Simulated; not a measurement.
# Cs2H6Pd6, PBEsol: a self-consistent calculation at fixed positions

Program: an electronic-structure code (development build), plane waves with its own PAW datasets. The cell is a known structure type with other elements put in, at an estimated volume. It was generated, and needn't be a real material.

## Input

Lengths are in Å, energies in eV and positions fractional. Keys for the starting density, mixing and convergence are left out.

```yaml
crystal:
  lattice:
    - [0.0, 5.20662873, 5.20662873]
    - [5.20662873, 0.0, 5.20662873]
    - [5.20662873, 5.20662873, 0.0]
  atoms:
    - { symbol: Cs, position: [0.25, 0.25, 0.25] }
    - { symbol: Cs, position: [0.75, 0.75, 0.75] }
    - { symbol: H, position: [0.7565, 0.2435, 0.2435] }
    - { symbol: H, position: [0.2435, 0.7565, 0.2435] }
    - { symbol: H, position: [0.2435, 0.7565, 0.7565] }
    - { symbol: H, position: [0.7565, 0.2435, 0.7565] }
    - { symbol: H, position: [0.2435, 0.2435, 0.7565] }
    - { symbol: H, position: [0.7565, 0.7565, 0.2435] }
    - { symbol: Pd, position: [0.8726, 0.1274, 0.1274] }
    - { symbol: Pd, position: [0.1274, 0.8726, 0.1274] }
    - { symbol: Pd, position: [0.1274, 0.8726, 0.8726] }
    - { symbol: Pd, position: [0.8726, 0.1274, 0.8726] }
    - { symbol: Pd, position: [0.1274, 0.1274, 0.8726] }
    - { symbol: Pd, position: [0.8726, 0.8726, 0.1274] }
kpoints:
  mp_grid: { grid: [3, 3, 3], shift: [0.0, 0.0, 0.0] }
magnetization:
  spin_polarized: false
scf:
  occupations: { method: fermi_dirac }
  lower_state_search: "off"
hamiltonian:
  pseudopotentials: { kind: paw }
  xc: pbesol
basis:
  ecutwfc: 420
```

## Result

- Free energy: -52619.8832 eV per cell, -3758.5631 eV per atom (its zero depends on the PAW datasets)
- Energy extrapolated to zero smearing: -52619.7929 eV per cell
- Valence electrons: 132
- k-points at the start of the run: 4
- Spin: not polarised

Electrons near each atom are the smooth valence density's integral over a sphere (radii in Å: Cs 1.40, H 0.66, Pd 1.40). The spheres may overlap, only waves up to 11 Å⁻¹ are summed, and the values aren't ionic charges.

| Atom | Electrons |
|---|---|
| Cs 1 | 6.67 |
| Cs 2 | 6.67 |
| H 3 | 1.17 |
| H 4 | 1.17 |
| H 5 | 1.17 |
| H 6 | 1.17 |
| H 7 | 1.17 |
| H 8 | 1.17 |
| Pd 9 | 22.98 |
| Pd 10 | 22.98 |
| Pd 11 | 22.98 |
| Pd 12 | 22.98 |
| Pd 13 | 22.98 |
| Pd 14 | 22.98 |

Long-wave Fourier components of the smooth valence density, as its integral over the cell times exp(-iG·r), in electrons:

| h k l | d, Å | Re | Im |
|---|---|---|---|
| 0 0 1 | 6.012 | 66.8 | 0.00 |
| 0 1 0 | 6.012 | 66.8 | 0.00 |
| 1 0 0 | 6.012 | 66.8 | 0.00 |
| 1 1 1 | 6.012 | 66.8 | 0.00 |
| 0 1 1 | 5.207 | 50.5 | 0.00 |
| 1 0 1 | 5.207 | 50.5 | 0.00 |
| 1 1 0 | 5.207 | 50.5 | 0.00 |
| 0 1 -1 | 3.682 | 31.8 | 0.00 |
| 1 0 -1 | 3.682 | 31.8 | 0.00 |
| 1 1 2 | 3.682 | 31.8 | 0.00 |
| 1 -1 0 | 3.682 | 31.8 | 0.00 |
| 1 2 1 | 3.682 | 31.8 | 0.00 |
| 2 1 1 | 3.682 | 31.8 | 0.00 |
| 0 1 2 | 3.140 | 15.7 | 0.00 |

This state isn't known to be the ground state.
